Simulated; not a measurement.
# NSnCa3, PBE: a self-consistent calculation at fixed positions

Program: an electronic-structure code (development build), plane waves with its own PAW datasets. The cell matches entry 1527235 of the Crystallography Open Database, at 1.028 times its volume per atom.

## Input

Lengths are in Å, energies in eV and positions fractional. Keys for the starting density, mixing and convergence are left out.

```yaml
crystal:
  lattice:
    - [4.991413, 0.0, 0.0]
    - [0.0, 4.991413, 0.0]
    - [0.0, 0.0, 4.991413]
  atoms:
    - { symbol: "N", position: [0.0, 0.0, 0.0] }
    - { symbol: Sn, position: [0.5, 0.5, 0.5] }
    - { symbol: Ca, position: [0.0, 0.5, 0.5] }
    - { symbol: Ca, position: [0.5, 0.0, 0.5] }
    - { symbol: Ca, position: [0.5, 0.5, 0.0] }
kpoints:
  mp_grid: { grid: [4, 4, 4], shift: [0.5, 0.5, 0.5] }
magnetization:
  spin_polarized: false
scf:
  occupations: { method: fermi_dirac, width: 0.0617 }
  lower_state_search: "off"
hamiltonian:
  pseudopotentials: { kind: paw }
  xc: pbe
basis:
  ecutwfc: 420
```

## Result

- Free energy: -11850.8646 eV per cell, -2370.1729 eV per atom (its zero depends on the PAW datasets)
- Energy extrapolated to zero smearing: -11850.8358 eV per cell
- Valence electrons: 49
- k-points at the start of the run: 4
- Spin: not polarised

Electrons near each atom are the smooth valence density's integral over a sphere (radii in Å: N 1.02, Sn 1.40, Ca 1.40). The spheres may overlap, only waves up to 11 Å⁻¹ are summed, and the values aren't ionic charges.

| Atom | Electrons |
|---|---|
| N 1 | 4.25 |
| Sn 2 | 13.19 |
| Ca 3 | 8.78 |
| Ca 4 | 8.78 |
| Ca 5 | 8.78 |

Long-wave Fourier components of the smooth valence density, as its integral over the cell times exp(-iG·r), in electrons:

| h k l | d, Å | Re | Im |
|---|---|---|---|
| 0 0 1 | 4.991 | -14.6 | 0.00 |
| 0 1 0 | 4.991 | -14.6 | 0.00 |
| 1 0 0 | 4.991 | -14.6 | 0.00 |
| 0 1 1 | 3.530 | 7.07 | 0.00 |
| 0 1 -1 | 3.530 | 7.07 | 0.00 |
| 1 0 1 | 3.530 | 7.07 | 0.00 |
| 1 0 -1 | 3.530 | 7.07 | 0.00 |
| 1 1 0 | 3.530 | 7.07 | 0.00 |
| 1 -1 0 | 3.530 | 7.07 | 0.00 |
| 1 1 1 | 2.882 | 11.7 | 0.00 |
| 1 1 -1 | 2.882 | 11.7 | 0.00 |
| 1 -1 1 | 2.882 | 11.7 | 0.00 |
| 1 -1 -1 | 2.882 | 11.7 | 0.00 |
| 0 0 2 | 2.496 | 23.6 | 0.00 |

This state isn't known to be the ground state.
